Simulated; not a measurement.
# Lu2N6C3F, PBE: a self-consistent calculation at fixed positions

Program: an electronic-structure code (development build), plane waves with its own PAW datasets. The cell is a crystal's, with a point defect. It was generated, and needn't be a real material.

## Input

Lengths are in Å, energies in eV and positions fractional. Keys for the starting density, mixing and convergence are left out.

```yaml
crystal:
  lattice:
    - [3.348617, 1.928969, 5.180175]
    - [-3.357511, 1.923015, 5.188079]
    - [-0.009603, -3.837234, 5.178673]
  atoms:
    - { symbol: Lu, position: [0.195881, 0.165755, 0.162135] }
    - { symbol: Lu, position: [0.828805, 0.828445, 0.836913] }
    - { symbol: "N", position: [0.819315, 0.398874, 0.014931] }
    - { symbol: "N", position: [0.994033, 0.831751, 0.413817] }
    - { symbol: "N", position: [0.41297, 0.025661, 0.818239] }
    - { symbol: "N", position: [0.987478, 0.601972, 0.177773] }
    - { symbol: "N", position: [0.58819, 0.182879, 0.999642] }
    - { symbol: "N", position: [0.182249, 0.985908, 0.592229] }
    - { symbol: C, position: [0.297838, 0.999337, 0.690774] }
    - { symbol: C, position: [0.701378, 0.299196, 0.993599] }
    - { symbol: C, position: [0.004369, 0.699675, 0.286383] }
    - { symbol: F, position: [0.589744, 0.497185, 0.557092] }
kpoints:
  mp_grid: { grid: [4, 4, 4], shift: [0.5, 0.0, 0.5] }
magnetization:
  spin_polarized: false
scf:
  occupations: { method: fermi_dirac, width: 0.0174 }
  lower_state_search: "off"
hamiltonian:
  pseudopotentials: { kind: paw }
  xc: pbe
basis:
  ecutwfc: 420
```

## Result

- Free energy: -33332.2725 eV per cell, -2777.6894 eV per atom (its zero depends on the PAW datasets)
- Energy extrapolated to zero smearing: -33332.2645 eV per cell
- Valence electrons: 99
- k-points at the start of the run: 32
- Spin: not polarised

Electrons near each atom are the smooth valence density's integral over a sphere (radii in Å: Lu 1.40, N 1.02, C 1.06, F 0.96). The spheres may overlap, only waves up to 11 Å⁻¹ are summed, and the values aren't ionic charges.

| Atom | Electrons |
|---|---|
| Lu 1 | 22.73 |
| Lu 2 | 22.69 |
| N 3 | 5.14 |
| N 4 | 4.95 |
| N 5 | 4.93 |
| N 6 | 5.33 |
| N 7 | 5.26 |
| N 8 | 5.27 |
| C 9 | 4.58 |
| C 10 | 4.93 |
| C 11 | 4.77 |
| F 12 | 6.52 |

Long-wave Fourier components of the smooth valence density, as its integral over the cell times exp(-iG·r), in electrons:

| h k l | d, Å | Re | Im |
|---|---|---|---|
| 1 0 0 | 5.433 | 18.1 | 2.67 |
| 0 1 0 | 5.433 | 21.4 | -0.22 |
| 0 0 1 | 5.401 | 22.6 | 2.22 |
| 1 1 1 | 5.182 | -35.1 | 7.91 |
| 0 1 1 | 4.652 | -15.3 | -3.10 |
| 1 0 1 | 4.638 | -19.9 | -3.50 |
| 1 1 0 | 4.634 | -19.9 | -1.10 |
| 1 -1 0 | 3.353 | 28.7 | -28.0 |
| 1 0 -1 | 3.336 | 28.6 | 16.7 |
| 0 1 -1 | 3.331 | 28.4 | -18.2 |
| 1 2 1 | 3.232 | -9.09 | -4.16 |
| 2 1 1 | 3.227 | -6.38 | -3.62 |
| 1 1 2 | 3.220 | -10.1 | -4.98 |
| 1 -1 -1 | 2.852 | 3.19 | -1.12 |

This state isn't known to be the ground state.
